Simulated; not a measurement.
# Pb2CaAl2, PBE: a self-consistent calculation at fixed positions

Program: an electronic-structure code (development build), plane waves with its own PAW datasets. The cell is a known structure type with other elements put in, then strained and with its atoms displaced. It was generated, and needn't be a real material.

## Input

Lengths are in Å, energies in eV and positions fractional. Keys for the starting density, mixing and convergence are left out.

```yaml
crystal:
  lattice:
    - [-0.052086, 4.335701, 0.01145]
    - [4.36697, -0.052086, -0.023465]
    - [2.186879, 2.127444, -5.464579]
  atoms:
    - { symbol: Pb, position: [0.349607, 0.342859, 0.236731] }
    - { symbol: Pb, position: [0.625933, 0.619472, 0.775167] }
    - { symbol: Ca, position: [0.010446, 0.973818, 0.017026] }
    - { symbol: Al, position: [0.739751, 0.256512, 0.478398] }
    - { symbol: Al, position: [0.226549, 0.779319, 0.482176] }
kpoints:
  mp_grid: { grid: [5, 5, 4], shift: [0.5, 0.0, 0.0] }
magnetization:
  spin_polarized: false
scf:
  occupations: { method: fermi_dirac }
  lower_state_search: "off"
hamiltonian:
  pseudopotentials: { kind: paw }
  xc: pbe
basis:
  ecutwfc: 420
```

## Result

- Free energy: -26701.0010 eV per cell, -5340.2002 eV per atom (its zero depends on the PAW datasets)
- Energy extrapolated to zero smearing: -26700.9694 eV per cell
- Valence electrons: 44
- k-points at the start of the run: 51
- Spin: not polarised

Electrons near each atom are the smooth valence density's integral over a sphere (radii in Å: Pb 1.40, Ca 1.40, Al 1.40). The spheres may overlap, only waves up to 11 Å⁻¹ are summed, and the values aren't ionic charges.

| Atom | Electrons |
|---|---|
| Pb 1 | 12.68 |
| Pb 2 | 12.51 |
| Ca 3 | 8.53 |
| Al 4 | 2.33 |
| Al 5 | 2.43 |

Long-wave Fourier components of the smooth valence density, as its integral over the cell times exp(-iG·r), in electrons:

| h k l | d, Å | Re | Im |
|---|---|---|---|
| 0 0 1 | 5.458 | 6.98 | -1.43 |
| 0 1 1 | 4.069 | -9.45 | -0.94 |
| 0 1 0 | 4.039 | -5.38 | -0.32 |
| 1 0 0 | 4.036 | -5.41 | -1.40 |
| 1 0 1 | 4.022 | -9.35 | -1.88 |
| 1 -1 0 | 3.114 | 20.1 | -2.27 |
| 1 1 1 | 3.040 | 19.0 | 2.12 |
| 0 1 2 | 2.810 | 11.5 | 0.01 |
| 1 0 -1 | 2.794 | 14.6 | 1.29 |
| 0 1 -1 | 2.781 | 14.2 | 2.89 |
| 1 0 2 | 2.780 | 11.1 | -1.44 |
| 0 0 2 | 2.729 | -7.63 | 0.07 |
| 1 -1 -1 | 2.718 | 7.28 | -0.56 |
| 1 -1 1 | 2.691 | 6.84 | -1.60 |

This state isn't known to be the ground state.
